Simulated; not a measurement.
# Be2Li2P2, a composed functional: a self-consistent calculation at fixed positions

Program: an electronic-structure code (development build), plane waves with its own PAW datasets. The cell is strained, with displaced atoms. It was generated, and needn't be a real material.

## Input

Lengths are in Å, energies in eV and positions fractional. Keys for the starting density, mixing and convergence are left out.

```yaml
crystal:
  lattice:
    - [3.607043, -0.071734, 0.014202]
    - [-0.071734, 3.639608, 0.011616]
    - [0.023685, 0.019372, 6.039349]
  atoms:
    - { symbol: Be, position: [0.080291, 0.089929, 0.984012] }
    - { symbol: Be, position: [0.566535, 0.453716, 0.012619] }
    - { symbol: Li, position: [0.521027, 0.07727, 0.680405] }
    - { symbol: Li, position: [0.044804, 0.482374, 0.402832] }
    - { symbol: P, position: [0.603985, 0.956144, 0.240937] }
    - { symbol: P, position: [0.010165, 0.561935, 0.772755] }
kpoints:
  mp_grid: { grid: [5, 5, 3], shift: [0.5, 0.5, 0.0] }
magnetization:
  spin_polarized: false
scf:
  occupations: { method: fermi_dirac }
  lower_state_search: "off"
hamiltonian:
  pseudopotentials: { kind: paw }
  xc: { exchange: { slater: 0.86, rpbe: 0.14 }, correlation: pbe }
basis:
  ecutwfc: 420
```

## Result

- Free energy: -2009.8137 eV per cell, -334.9690 eV per atom (its zero depends on the PAW datasets)
- Energy extrapolated to zero smearing: -2009.8106 eV per cell
- Valence electrons: 20
- k-points at the start of the run: 38
- Spin: not polarised

Electrons near each atom are the smooth valence density's integral over a sphere (radii in Å: Be 1.31, Li 1.40, P 1.39). The spheres may overlap, only waves up to 11 Å⁻¹ are summed, and the values aren't ionic charges.

| Atom | Electrons |
|---|---|
| Be 1 | 2.10 |
| Be 2 | 2.13 |
| Li 3 | 2.93 |
| Li 4 | 2.92 |
| P 5 | 4.48 |
| P 6 | 4.67 |

Long-wave Fourier components of the smooth valence density, as the integral over the cell of the density times exp(-iG·r), in electrons:

| h k l | d, Å | Re | Im |
|---|---|---|---|
| 0 0 1 | 6.039 | 0.55 | 0.83 |
| 0 1 0 | 3.637 | -0.26 | -0.28 |
| 1 0 0 | 3.605 | 0.44 | 1.00 |
| 0 1 1 | 3.125 | 1.14 | -0.80 |
| 0 1 -1 | 3.107 | 0.10 | 1.15 |
| 1 0 1 | 3.106 | 0.28 | 1.16 |
| 1 0 -1 | 3.084 | -1.35 | -0.40 |
| 0 0 2 | 3.020 | -3.01 | 0.63 |
| 1 -1 0 | 2.613 | -4.52 | 0.42 |
| 1 1 0 | 2.511 | -4.54 | 1.79 |
| 1 -1 1 | 2.399 | 4.01 | -1.27 |
| 1 -1 -1 | 2.397 | 0.32 | 0.42 |
| 0 1 2 | 2.331 | -1.95 | -3.04 |
| 1 1 1 | 2.327 | 1.28 | -1.05 |

This state isn't known to be the ground state.
